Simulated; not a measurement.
# N2Au2Ca7HSnGa, PBE: a self-consistent calculation at fixed positions

Program: an electronic-structure code (development build), plane waves with its own PAW datasets. The cell is a stack of two films. It was generated, and needn't be a real material.

## Input

Lengths are in Å, energies in eV and positions fractional. Keys for the starting density, mixing and convergence are left out.

```yaml
crystal:
  lattice:
    - [5.029417, 0.021795, -0.091895]
    - [0.020497, 4.736757, 0.040204]
    - [-0.268601, 0.124949, 14.677683]
  atoms:
    - { symbol: "N", position: [0.035843, 0.073127, 0.262973] }
    - { symbol: "N", position: [0.012431, 0.074913, 0.614166] }
    - { symbol: Au, position: [0.501097, 0.575806, 0.090003] }
    - { symbol: Au, position: [0.535438, 0.578374, 0.42518] }
    - { symbol: Ca, position: [0.53854, 0.062981, 0.271694] }
    - { symbol: Ca, position: [0.558017, 0.094851, 0.617004] }
    - { symbol: Ca, position: [0.035689, 0.59404, 0.255204] }
    - { symbol: Ca, position: [0.010177, 0.578175, 0.608895] }
    - { symbol: Ca, position: [0.013953, 0.062262, 0.092524] }
    - { symbol: Ca, position: [0.000351, 0.086327, 0.431534] }
    - { symbol: H, position: [0.038308, 0.271169, 0.762177] }
    - { symbol: Sn, position: [0.512892, 0.275717, 0.938225] }
    - { symbol: Ga, position: [0.697224, 0.272932, 0.768787] }
    - { symbol: Ca, position: [0.0262, 0.794462, 0.853915] }
kpoints:
  mp_grid: { grid: [4, 4, 2], shift: [0.5, 0.5, 0.5] }
magnetization:
  spin_polarized: false
scf:
  occupations: { method: fermi_dirac }
  lower_state_search: "off"
hamiltonian:
  pseudopotentials: { kind: paw }
  xc: pbe
basis:
  ecutwfc: 420
```

## Result

- Free energy: -49613.1949 eV per cell, -3543.7996 eV per atom (its zero depends on the PAW datasets)
- Energy extrapolated to zero smearing: -49613.0736 eV per cell
- Valence electrons: 146
- k-points at the start of the run: 16
- Spin: not polarised

Electrons near each atom are the smooth valence density's integral over a sphere (radii in Å: N 1.02, Au 1.40, Ca 1.40, H 0.66, Sn 1.40, Ga 1.40). The spheres may overlap, only waves up to 11 Å⁻¹ are summed, and the values aren't ionic charges.

| Atom | Electrons |
|---|---|
| N 1 | 4.73 |
| N 2 | 4.65 |
| Au 3 | 17.76 |
| Au 4 | 17.73 |
| Ca 5 | 8.46 |
| Ca 6 | 8.63 |
| Ca 7 | 8.57 |
| Ca 8 | 8.55 |
| Ca 9 | 8.38 |
| Ca 10 | 8.44 |
| H 11 | 0.62 |
| Sn 12 | 12.25 |
| Ga 13 | 12.13 |
| Ca 14 | 8.32 |

Long-wave Fourier components of the smooth valence density, as its integral over the cell times exp(-iG·r), in electrons:

| h k l | d, Å | Re | Im |
|---|---|---|---|
| 0 0 1 | 14.669 | -1.96 | -9.56 |
| 0 0 2 | 7.334 | 2.22 | -1.24 |
| 1 0 0 | 5.027 | -13.0 | 14.1 |
| 0 0 3 | 4.890 | 0.91 | -8.35 |
| 1 0 -1 | 4.810 | 0.58 | -9.15 |
| 0 1 0 | 4.736 | -7.15 | -11.3 |
| 1 0 1 | 4.703 | -20.4 | 1.67 |
| 0 1 1 | 4.530 | 11.6 | 0.30 |
| 0 1 -1 | 4.484 | -18.9 | -8.29 |
| 1 0 -2 | 4.219 | -13.8 | -0.05 |
| 1 0 2 | 4.077 | -20.1 | -11.8 |
| 0 1 2 | 4.010 | -8.82 | 4.80 |
| 0 1 -2 | 3.948 | -13.0 | 7.39 |
| 0 0 4 | 3.667 | -14.3 | -4.77 |

This state isn't known to be the ground state.
